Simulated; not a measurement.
# Mn2Ge2Mg2TaIr3, PBE: a self-consistent calculation at fixed positions

Program: an electronic-structure code (development build), plane waves with its own PAW datasets. The cell is a stack of two films. It was generated, and needn't be a real material.

## Input

Lengths are in Å, energies in eV and positions fractional. Keys for the starting density, mixing and convergence are left out.

```yaml
crystal:
  lattice:
    - [3.901077, 0.062575, 0.060046]
    - [0.062575, 3.918415, -0.00051]
    - [0.169908, -0.001444, 10.906737]
  atoms:
    - { symbol: Mn, position: [0.872073, 0.380706, 0.294241] }
    - { symbol: Mn, position: [0.382624, 0.870619, 0.305031] }
    - { symbol: Ge, position: [0.367299, 0.373942, 0.448921] }
    - { symbol: Ge, position: [0.877155, 0.892514, 0.144623] }
    - { symbol: Mg, position: [0.387794, 0.379705, 0.096085] }
    - { symbol: Mg, position: [0.8619, 0.879741, 0.504834] }
    - { symbol: Ta, position: [0.016361, 0.010077, 0.869895] }
    - { symbol: Ir, position: [0.509084, 0.512385, 0.874851] }
    - { symbol: Ir, position: [0.991143, 0.509106, 0.691953] }
    - { symbol: Ir, position: [0.528785, 0.02087, 0.693457] }
kpoints:
  mp_grid: { grid: [5, 5, 2], shift: [0.0, 0.5, 0.0] }
magnetization:
  spin_polarized: false
scf:
  occupations: { method: fermi_dirac }
  lower_state_search: "off"
hamiltonian:
  pseudopotentials: { kind: paw }
  xc: pbe
basis:
  ecutwfc: 420
```

## Result

- Free energy: -65972.7816 eV per cell, -6597.2782 eV per atom (its zero depends on the PAW datasets)
- Energy extrapolated to zero smearing: -65972.5700 eV per cell
- Valence electrons: 142
- k-points at the start of the run: 26
- Spin: not polarised

Electrons near each atom are the smooth valence density's integral over a sphere (radii in Å: Mn 1.40, Ge 1.40, Mg 1.40, Ta 1.40, Ir 1.40). The spheres may overlap, only waves up to 11 Å⁻¹ are summed, and the values aren't ionic charges.

| Atom | Electrons |
|---|---|
| Mn 1 | 14.56 |
| Mn 2 | 14.56 |
| Ge 3 | 13.07 |
| Ge 4 | 13.07 |
| Mg 5 | 9.13 |
| Mg 6 | 9.27 |
| Ta 7 | 11.14 |
| Ir 8 | 16.09 |
| Ir 9 | 16.04 |
| Ir 10 | 16.07 |

Long-wave Fourier components of the smooth valence density, as its integral over the cell times exp(-iG·r), in electrons:

| h k l | d, Å | Re | Im |
|---|---|---|---|
| 0 0 1 | 10.903 | -6.71 | 3.16 |
| 0 0 2 | 5.451 | -25.0 | 7.92 |
| 0 1 0 | 3.917 | -3.62 | -0.85 |
| 1 0 0 | 3.898 | -4.69 | 3.78 |
| 1 0 1 | 3.707 | -2.08 | -0.97 |
| 0 1 -1 | 3.687 | -1.68 | 4.29 |
| 0 1 1 | 3.685 | -0.57 | -1.14 |
| 1 0 -1 | 3.635 | 0.73 | 3.69 |
| 0 0 3 | 3.634 | -0.55 | -3.87 |
| 1 0 2 | 3.218 | 4.37 | -17.8 |
| 0 1 -2 | 3.183 | -7.75 | 6.80 |
| 0 1 2 | 3.179 | 0.27 | -13.1 |
| 1 0 -2 | 3.125 | -14.4 | 4.47 |
| 1 1 0 | 2.808 | -2.39 | 13.0 |

This state isn't known to be the ground state.
